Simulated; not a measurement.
# CrO2Cu, a composed functional: a self-consistent calculation at fixed positions

Program: an electronic-structure code (development build), plane waves with its own PAW datasets. The cell is a known structure type with other elements put in, at an estimated volume. It was generated, and needn't be a real material.

## Input

Lengths are in Å, energies in eV and positions fractional. Keys for the starting density, mixing and convergence are left out.

```yaml
crystal:
  lattice:
    - [0.0, -1.43531654, 2.38635381]
    - [0.67604788, -1.26612452, -2.38635381]
    - [5.05934098, 1.26612452, 2.38635381]
  atoms:
    - { symbol: Cr, position: [0.5, 0.5, 0.5] }
    - { symbol: O, position: [0.88, 0.12, 0.36] }
    - { symbol: O, position: [0.12, 0.88, 0.64] }
    - { symbol: Cu, position: [0.0, 0.0, 0.0] }
kpoints:
  mp_grid: { grid: [7, 7, 3], shift: [0.0, 0.0, 0.0] }
magnetization:
  spin_polarized: false
scf:
  occupations: { method: fermi_dirac }
  lower_state_search: "off"
hamiltonian:
  pseudopotentials: { kind: paw }
  xc: { exchange: { b88: 0.76, pbe: 0.24 }, correlation: vwn5 }
basis:
  ecutwfc: 420
```

## Result

- Free energy: -11221.5948 eV per cell, -2805.3987 eV per atom (its zero depends on the PAW datasets)
- Energy extrapolated to zero smearing: -11221.5067 eV per cell
- Valence electrons: 45
- k-points at the start of the run: 44
- Spin: not polarised

Electrons near each atom are the smooth valence density's integral over a sphere (radii in Å: Cr 1.40, O 0.95, Cu 1.40). The spheres may overlap, only waves up to 11 Å⁻¹ are summed, and the values aren't ionic charges.

| Atom | Electrons |
|---|---|
| Cr 1 | 16.66 |
| O 2 | 6.03 |
| O 3 | 6.03 |
| Cu 4 | 18.63 |

Long-wave Fourier components of the smooth valence density, as its integral over the cell times exp(-iG·r), in electrons:

| h k l | d, Å | Re | Im |
|---|---|---|---|
| 0 0 1 | 5.505 | -1.78 | 0.00 |
| 0 0 2 | 2.753 | 21.3 | 0.00 |
| 1 -1 1 | 2.386 | 10.4 | 0.00 |
| 0 1 0 | 2.386 | 10.4 | 0.00 |
| 1 0 0 | 2.386 | 10.4 | 0.00 |
| 1 -1 0 | 2.315 | 20.9 | 0.00 |
| 0 1 -1 | 2.315 | 20.9 | 0.00 |
| 1 0 1 | 2.315 | 20.9 | 0.00 |
| 1 -1 2 | 2.083 | 12.3 | 0.00 |
| 0 1 1 | 2.083 | 12.3 | 0.00 |
| 1 0 -1 | 2.083 | 12.3 | 0.00 |
| 1 -1 -1 | 1.948 | -0.11 | 0.00 |
| 0 1 -2 | 1.948 | -0.11 | 0.00 |
| 1 0 2 | 1.948 | -0.11 | 0.00 |

This state isn't known to be the ground state.
